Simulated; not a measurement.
# Ge2Ag2Ba, a composed functional: a self-consistent calculation at fixed positions

Program: an electronic-structure code (development build), plane waves with its own PAW datasets. The cell is strained, with displaced atoms. It was generated, and needn't be a real material.

## Input

Lengths are in Å, energies in eV and positions fractional. Keys for the starting density, mixing and convergence are left out.

```yaml
crystal:
  lattice:
    - [0.012512, 4.540032, 0.01192]
    - [4.404728, 0.012512, 0.019947]
    - [2.185341, 2.262361, -5.280541]
  atoms:
    - { symbol: Ge, position: [0.34193, 0.389787, 0.265551] }
    - { symbol: Ge, position: [0.637316, 0.623637, 0.760635] }
    - { symbol: Ag, position: [0.759558, 0.296689, 0.495729] }
    - { symbol: Ag, position: [0.26386, 0.758442, 0.482332] }
    - { symbol: Ba, position: [0.011729, 0.00983, 0.028156] }
kpoints:
  mp_grid: { grid: [3, 3, 2], shift: [0, 0, 0] }
magnetization:
  spin_polarized: false
scf:
  occupations: { method: fermi_dirac, width: 0.1454 }
hamiltonian:
  pseudopotentials: { kind: paw }
  xc:
    exchange: pbe
    correlation: pbe
    exx: { coeff: 0.37, omega: 0.203 }
basis:
  ecutwfc: 420
```

## Result

The hybrid ran on the mesh above. Its free energy and density were then corrected to a 4×5×4 mesh, by adding the change that a PBE run showed between the two meshes.

- Free energy: -29741.0563 eV per cell, -5948.2113 eV per atom (its zero depends on the PAW datasets)
- Valence electrons: 76
- k-points at the start of the run: 10
- Spin: not polarised

Electrons near each atom are the smooth valence density's integral over a sphere (radii in Å: Ge 1.40, Ag 1.40, Ba 1.40). The spheres may overlap, only waves up to 11 Å⁻¹ are summed, and the values aren't ionic charges.

| Atom | Electrons |
|---|---|
| Ge 1 | 13.14 |
| Ge 2 | 12.93 |
| Ag 3 | 18.31 |
| Ag 4 | 18.32 |
| Ba 5 | 7.41 |

Long-wave Fourier components of the smooth valence density, as its integral over the cell times exp(-iG·r), in electrons:

| h k l | d, Å | Re | Im |
|---|---|---|---|
| 0 0 1 | 5.296 | -26.5 | -3.45 |
| 1 0 0 | 4.181 | -8.51 | -1.27 |
| 1 0 1 | 4.165 | -13.5 | -1.04 |
| 0 1 0 | 4.080 | -14.9 | 0.99 |
| 0 1 1 | 4.054 | -4.65 | 0.08 |
| 1 1 1 | 3.170 | -2.24 | 2.30 |
| 1 -1 0 | 3.152 | -2.79 | -0.53 |
| 1 0 -1 | 2.794 | 19.1 | 2.30 |
| 1 0 2 | 2.780 | 15.8 | -2.21 |
| 0 1 -1 | 2.767 | 17.2 | 0.37 |
| 0 1 2 | 2.743 | 11.4 | -3.82 |
| 1 1 0 | 2.732 | 23.8 | -6.13 |
| 1 -1 1 | 2.712 | 28.9 | 3.47 |
| 1 1 2 | 2.708 | 26.3 | -3.93 |

This state isn't known to be the ground state.
